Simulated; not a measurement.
# Rh4Sb4O, PBE: a self-consistent calculation at fixed positions

Program: an electronic-structure code (development build), plane waves with its own PAW datasets. The cell is a crystal's, with a point defect. It was generated, and needn't be a real material.

## Input

Lengths are in Å, energies in eV and positions fractional. Keys for the starting density, mixing and convergence are left out.

```yaml
crystal:
  lattice:
    - [6.276026, -0.073731, -0.078922]
    - [-0.047683, 3.999104, -0.031552]
    - [-0.083579, -0.051666, 6.153943]
  atoms:
    - { symbol: Rh, position: [0.988361, 0.27217, 0.17909] }
    - { symbol: Rh, position: [0.493982, 0.741108, 0.655706] }
    - { symbol: Rh, position: [0.513901, 0.230924, 0.356788] }
    - { symbol: Rh, position: [0.030186, 0.729479, 0.815108] }
    - { symbol: Sb, position: [0.181951, 0.267896, 0.590971] }
    - { symbol: Sb, position: [0.295838, 0.738616, 0.12552] }
    - { symbol: Sb, position: [0.707927, 0.228559, 0.925044] }
    - { symbol: Sb, position: [0.828879, 0.74684, 0.423567] }
    - { symbol: O, position: [0.261476, 0.778115, 0.440993] }
kpoints:
  mp_grid: { grid: [3, 5, 3], shift: [0.5, 0.5, 0.0] }
magnetization:
  spin_polarized: false
scf:
  occupations: { method: fermi_dirac }
  lower_state_search: "off"
hamiltonian:
  pseudopotentials: { kind: paw }
  xc: pbe
basis:
  ecutwfc: 420
```

## Result

- Free energy: -52114.4516 eV per cell, -5790.4946 eV per atom (its zero depends on the PAW datasets)
- Energy extrapolated to zero smearing: -52114.3745 eV per cell
- Valence electrons: 134
- k-points at the start of the run: 23
- Spin: not polarised

Electrons near each atom are the smooth valence density's integral over a sphere (radii in Å: Rh 1.40, Sb 1.40, O 0.95). The spheres may overlap, only waves up to 11 Å⁻¹ are summed, and the values aren't ionic charges.

| Atom | Electrons |
|---|---|
| Rh 1 | 16.56 |
| Rh 2 | 16.51 |
| Rh 3 | 16.37 |
| Rh 4 | 16.47 |
| Sb 5 | 13.37 |
| Sb 6 | 13.40 |
| Sb 7 | 13.22 |
| Sb 8 | 13.25 |
| O 9 | 5.84 |

Long-wave Fourier components of the smooth valence density, as its integral over the cell times exp(-iG·r), in electrons:

| h k l | d, Å | Re | Im |
|---|---|---|---|
| 1 0 0 | 6.273 | 3.85 | -6.83 |
| 0 0 1 | 6.152 | -12.1 | -3.37 |
| 1 0 -1 | 4.451 | 13.6 | 5.14 |
| 1 0 1 | 4.335 | 14.0 | 6.11 |
| 0 1 0 | 3.998 | -2.56 | 5.08 |
| 1 -1 0 | 3.409 | -15.0 | 2.39 |
| 0 1 -1 | 3.378 | 16.7 | -4.94 |
| 1 1 0 | 3.335 | 5.65 | 2.07 |
| 0 1 1 | 3.327 | -18.2 | -7.39 |
| 2 0 0 | 3.136 | 12.4 | -1.86 |
| 0 0 2 | 3.076 | -3.56 | 0.46 |
| 1 -1 -1 | 2.982 | -23.6 | -2.16 |
| 1 -1 1 | 2.981 | -23.9 | 7.48 |
| 1 1 -1 | 2.967 | 25.0 | 2.84 |

This state isn't known to be the ground state.
